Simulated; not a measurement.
# KZn4P3, a composed functional: a self-consistent calculation at fixed positions

Program: an electronic-structure code (development build), plane waves with its own PAW datasets. The cell is strained, with displaced atoms. It was generated, and needn't be a real material.

## Input

Lengths are in Å, energies in eV and positions fractional. Keys for the starting density, mixing and convergence are left out.

```yaml
crystal:
  lattice:
    - [4.056399, -0.014442, -0.006327]
    - [-2.040707, 3.407349, 0.017054]
    - [-0.009483, -2.221572, 11.000091]
  atoms:
    - { symbol: K, position: [0.466186, 0.976004, 0.497245] }
    - { symbol: Zn, position: [0.281236, 0.559792, 0.891426] }
    - { symbol: Zn, position: [0.692553, 0.417631, 0.090346] }
    - { symbol: Zn, position: [0.120006, 0.197698, 0.263013] }
    - { symbol: Zn, position: [0.892386, 0.831127, 0.754812] }
    - { symbol: P, position: [0.234643, 0.37276, 0.698898] }
    - { symbol: P, position: [0.71736, 0.564391, 0.297186] }
    - { symbol: P, position: [0.945323, 0.07026, 0.002341] }
kpoints:
  mp_grid: { grid: [5, 5, 2], shift: [0.0, 0.5, 0.0] }
magnetization:
  spin_polarized: false
scf:
  occupations: { method: cold, width: 0.125 }
  lower_state_search: "off"
hamiltonian:
  pseudopotentials: { kind: paw }
  xc: { exchange: { slater: 0.26, rpw86: 0.74 }, correlation: pbe }
basis:
  ecutwfc: 420
```

## Result

- Free energy: -17049.2450 eV per cell, -2131.1556 eV per atom (its zero depends on the PAW datasets)
- Energy extrapolated to zero smearing: -17049.2450 eV per cell
- Valence electrons: 72
- k-points at the start of the run: 26
- Spin: not polarised

Electrons near each atom are the smooth valence density's integral over a sphere (radii in Å: K 1.40, Zn 1.40, P 1.39). The spheres may overlap, only waves up to 11 Å⁻¹ are summed, and the values aren't ionic charges.

| Atom | Electrons |
|---|---|
| K 1 | 7.90 |
| Zn 2 | 11.61 |
| Zn 3 | 11.49 |
| Zn 4 | 11.60 |
| Zn 5 | 11.63 |
| P 6 | 4.98 |
| P 7 | 4.89 |
| P 8 | 4.71 |

Long-wave Fourier components of the smooth valence density, as the integral over the cell of the density times exp(-iG·r), in electrons:

| h k l | d, Å | Re | Im |
|---|---|---|---|
| 0 0 1 | 11.009 | 11.5 | 0.85 |
| 0 0 2 | 5.505 | -9.60 | 3.11 |
| 0 0 3 | 3.670 | -3.06 | -1.47 |
| 1 -1 0 | 3.478 | 12.3 | 2.07 |
| 1 0 0 | 3.454 | 5.09 | -1.34 |
| 1 -1 1 | 3.414 | -2.77 | 1.35 |
| 1 0 -1 | 3.397 | 0.61 | 1.13 |
| 0 1 -1 | 3.379 | 2.77 | -2.65 |
| 0 1 0 | 3.336 | -4.98 | -2.71 |
| 1 -1 -1 | 3.226 | 9.21 | 0.40 |
| 1 0 1 | 3.203 | 5.40 | 4.53 |
| 0 1 -2 | 3.135 | 5.36 | 0.23 |
| 1 -1 2 | 3.080 | -36.4 | -0.28 |
| 1 0 -2 | 3.072 | -31.2 | -0.31 |

This state isn't known to be the ground state.
